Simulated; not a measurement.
# TaNi3, PBE: a self-consistent calculation at fixed positions

Program: an electronic-structure code (development build), plane waves with its own PAW datasets. The cell is a known structure type with other elements put in, then strained and with its atoms displaced. It was generated, and needn't be a real material.

## Input

Lengths are in Å, energies in eV and positions fractional. Keys for the starting density, mixing and convergence are left out.

```yaml
crystal:
  lattice:
    - [3.601367, 0.009704, 0.003055]
    - [0.009704, 3.580641, 0.002447]
    - [0.003055, 0.002447, 3.620266]
  atoms:
    - { symbol: Ta, position: [0.005385, 0.99714, 0.99259] }
    - { symbol: Ni, position: [0.005363, 0.503251, 0.511914] }
    - { symbol: Ni, position: [0.511846, 0.009993, 0.485985] }
    - { symbol: Ni, position: [0.490962, 0.506412, 0.994247] }
kpoints:
  mp_grid: { grid: [5, 5, 5], shift: [0.5, 0.0, 0.0] }
magnetization:
  spin_polarized: false
scf:
  occupations: { method: fermi_dirac }
  lower_state_search: "off"
hamiltonian:
  pseudopotentials: { kind: paw }
  xc: pbe
basis:
  ecutwfc: 420
```

## Result

- Free energy: -27452.1144 eV per cell, -6863.0286 eV per atom (its zero depends on the PAW datasets)
- Energy extrapolated to zero smearing: -27452.0197 eV per cell
- Valence electrons: 67
- k-points at the start of the run: 63
- Spin: not polarised

Electrons near each atom are the smooth valence density's integral over a sphere (radii in Å: Ta 1.40, Ni 1.38). The spheres may overlap, only waves up to 11 Å⁻¹ are summed, and the values aren't ionic charges.

| Atom | Electrons |
|---|---|
| Ta 1 | 11.62 |
| Ni 2 | 18.20 |
| Ni 3 | 18.18 |
| Ni 4 | 18.21 |

Long-wave Fourier components of the smooth valence density, as its integral over the cell times exp(-iG·r), in electrons:

| h k l | d, Å | Re | Im |
|---|---|---|---|
| 0 0 1 | 3.620 | -6.71 | 0.72 |
| 1 0 0 | 3.601 | -6.75 | -0.51 |
| 0 1 0 | 3.581 | -6.83 | 0.12 |
| 1 0 1 | 2.555 | -7.06 | 0.43 |
| 1 0 -1 | 2.551 | -7.36 | -3.24 |
| 0 1 1 | 2.547 | -7.26 | -1.12 |
| 1 1 0 | 2.546 | -7.06 | 2.51 |
| 0 1 -1 | 2.544 | -7.04 | 3.36 |
| 1 -1 0 | 2.532 | -7.25 | 1.25 |
| 1 1 1 | 2.085 | 35.9 | -1.24 |
| 1 1 -1 | 2.080 | 35.7 | -2.62 |
| 1 -1 1 | 2.075 | 35.7 | 1.28 |
| 1 -1 -1 | 2.075 | 35.8 | -0.11 |
| 0 0 2 | 1.810 | 31.0 | 1.19 |

This state isn't known to be the ground state.
